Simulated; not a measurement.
# Rb2I6Pt, B3LYP: a self-consistent calculation at fixed positions

Program: an electronic-structure code (development build), plane waves with its own PAW datasets. The cell is strained, with displaced atoms. It was generated, and needn't be a real material.

## Input

Lengths are in Å, energies in eV and positions fractional. Keys for the starting density, mixing and convergence are left out.

```yaml
crystal:
  lattice:
    - [0.068018, 5.171145, 5.352879]
    - [5.556728, -0.034422, 5.455318]
    - [5.56377, 5.280627, -0.041464]
  atoms:
    - { symbol: Rb, position: [0.304575, 0.268671, 0.183358] }
    - { symbol: Rb, position: [0.758909, 0.747984, 0.771738] }
    - { symbol: I, position: [0.284138, 0.235395, 0.696422] }
    - { symbol: I, position: [0.757745, 0.720707, 0.219843] }
    - { symbol: I, position: [0.770414, 0.220747, 0.251768] }
    - { symbol: I, position: [0.222233, 0.775496, 0.802354] }
    - { symbol: I, position: [0.214621, 0.779433, 0.241775] }
    - { symbol: I, position: [0.781587, 0.222307, 0.778462] }
    - { symbol: Pt, position: [0.9799, 0.005022, 0.0043] }
kpoints:
  mp_grid: { grid: [2, 2, 2], shift: [0, 0, 0] }
magnetization:
  spin_polarized: false
scf:
  occupations: { method: gaussian, width: 0.1311 }
hamiltonian:
  pseudopotentials: { kind: paw }
  xc: b3lyp
basis:
  ecutwfc: 420
```

## Result

The hybrid ran on the mesh above. Its free energy and density were then corrected to a 3×3×3 mesh, by adding the change that a BLYP run showed between the two meshes.

- Free energy: -64268.2550 eV per cell, -7140.9172 eV per atom (its zero depends on the PAW datasets)
- Valence electrons: 138
- k-points at the start of the run: 8
- Spin: not polarised

Electrons near each atom are the smooth valence density's integral over a sphere (radii in Å: Rb 1.40, I 1.40, Pt 1.40). The spheres may overlap, only waves up to 11 Å⁻¹ are summed, and the values aren't ionic charges.

| Atom | Electrons |
|---|---|
| Rb 1 | 7.47 |
| Rb 2 | 7.46 |
| I 3 | 15.08 |
| I 4 | 15.10 |
| I 5 | 15.22 |
| I 6 | 15.33 |
| I 7 | 15.29 |
| I 8 | 15.54 |
| Pt 9 | 17.62 |

Long-wave Fourier components of the smooth valence density, as the integral over the cell of the density times exp(-iG·r), in electrons:

| h k l | d, Å | Re | Im |
|---|---|---|---|
| 0 0 1 | 6.292 | 25.7 | -1.44 |
| 0 1 0 | 6.279 | 23.9 | -0.61 |
| 1 1 1 | 6.222 | 22.7 | -0.26 |
| 1 0 0 | 6.120 | 21.8 | 2.83 |
| 0 1 1 | 5.526 | 29.9 | 11.4 |
| 1 1 0 | 5.423 | 30.9 | 5.75 |
| 1 0 1 | 5.241 | 30.5 | 3.21 |
| 1 2 1 | 3.893 | 2.90 | -9.69 |
| 1 0 -1 | 3.849 | 1.17 | 5.36 |
| 1 1 2 | 3.830 | -1.45 | 22.8 |
| 0 1 -1 | 3.821 | -0.59 | 3.99 |
| 1 -1 0 | 3.776 | 0.93 | -6.54 |
| 2 1 1 | 3.719 | 0.15 | -5.59 |
| 1 2 2 | 3.325 | 5.42 | 2.64 |

This state isn't known to be the ground state.
